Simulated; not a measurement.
# Nb5Pd4P4, PBE: a self-consistent calculation at fixed positions

Program: an electronic-structure code (development build), plane waves with its own PAW datasets. The cell matches entry 6000047 of the Crystallography Open Database, at 1.034 times its volume per atom.

## Input

Lengths are in Å, energies in eV and positions fractional. Keys for the starting density, mixing and convergence are left out.

```yaml
crystal:
  lattice:
    - [0.0, 0.0, 3.678366]
    - [5.211271, -5.211271, 1.839183]
    - [5.211271, 5.211271, -1.839183]
  atoms:
    - { symbol: Nb, position: [0.0, 0.0, 0.0] }
    - { symbol: Nb, position: [0.37722, 0.93317, 0.68761] }
    - { symbol: Nb, position: [0.31039, 0.31239, 0.93317] }
    - { symbol: Nb, position: [0.62278, 0.06683, 0.31239] }
    - { symbol: Nb, position: [0.68961, 0.68761, 0.06683] }
    - { symbol: Pd, position: [0.11385, 0.2915, 0.5192] }
    - { symbol: Pd, position: [0.40535, 0.4808, 0.2915] }
    - { symbol: Pd, position: [0.88615, 0.7085, 0.4808] }
    - { symbol: Pd, position: [0.59465, 0.5192, 0.7085] }
    - { symbol: P, position: [0.2434, 0.8174, 0.3042] }
    - { symbol: P, position: [0.0608, 0.6958, 0.8174] }
    - { symbol: P, position: [0.7566, 0.1826, 0.6958] }
    - { symbol: P, position: [0.9392, 0.3042, 0.1826] }
kpoints:
  mp_grid: { grid: [5, 3, 3], shift: [0.0, 0.5, 0.5] }
magnetization:
  spin_polarized: false
scf:
  occupations: { method: fermi_dirac }
  lower_state_search: "off"
hamiltonian:
  pseudopotentials: { kind: paw }
  xc: pbe
basis:
  ecutwfc: 420
```

## Result

- Free energy: -53685.6633 eV per cell, -4129.6664 eV per atom (its zero depends on the PAW datasets)
- Energy extrapolated to zero smearing: -53685.5644 eV per cell
- Valence electrons: 157
- k-points at the start of the run: 23
- Spin: not polarised

Electrons near each atom are the smooth valence density's integral over a sphere (radii in Å: Nb 1.40, Pd 1.40, P 1.39). The spheres may overlap, only waves up to 11 Å⁻¹ are summed, and the values aren't ionic charges.

| Atom | Electrons |
|---|---|
| Nb 1 | 11.52 |
| Nb 2 | 11.32 |
| Nb 3 | 11.32 |
| Nb 4 | 11.32 |
| Nb 5 | 11.32 |
| Pd 6 | 17.60 |
| Pd 7 | 17.60 |
| Pd 8 | 17.60 |
| Pd 9 | 17.60 |
| P 10 | 5.10 |
| P 11 | 5.10 |
| P 12 | 5.10 |
| P 13 | 5.10 |

Long-wave Fourier components of the smooth valence density, as its integral over the cell times exp(-iG·r), in electrons:

| h k l | d, Å | Re | Im |
|---|---|---|---|
| 0 0 1 | 7.370 | -17.2 | 0.00 |
| 0 1 0 | 7.370 | -17.2 | 0.00 |
| 0 1 -1 | 5.211 | 9.89 | 0.00 |
| 0 1 1 | 5.211 | 9.89 | 0.00 |
| 0 0 2 | 3.685 | 3.24 | 0.00 |
| 0 2 0 | 3.685 | 3.24 | 0.00 |
| 1 0 0 | 3.469 | -6.60 | 0.00 |
| 1 0 -1 | 3.469 | -6.60 | 0.00 |
| 1 1 -1 | 3.469 | -6.60 | 0.00 |
| 1 1 0 | 3.469 | -6.60 | 0.00 |
| 0 1 -2 | 3.296 | 4.03 | 0.00 |
| 0 2 -1 | 3.296 | 13.6 | 0.00 |
| 0 1 2 | 3.296 | 13.6 | 0.00 |
| 0 2 1 | 3.296 | 4.03 | 0.00 |

This state isn't known to be the ground state.
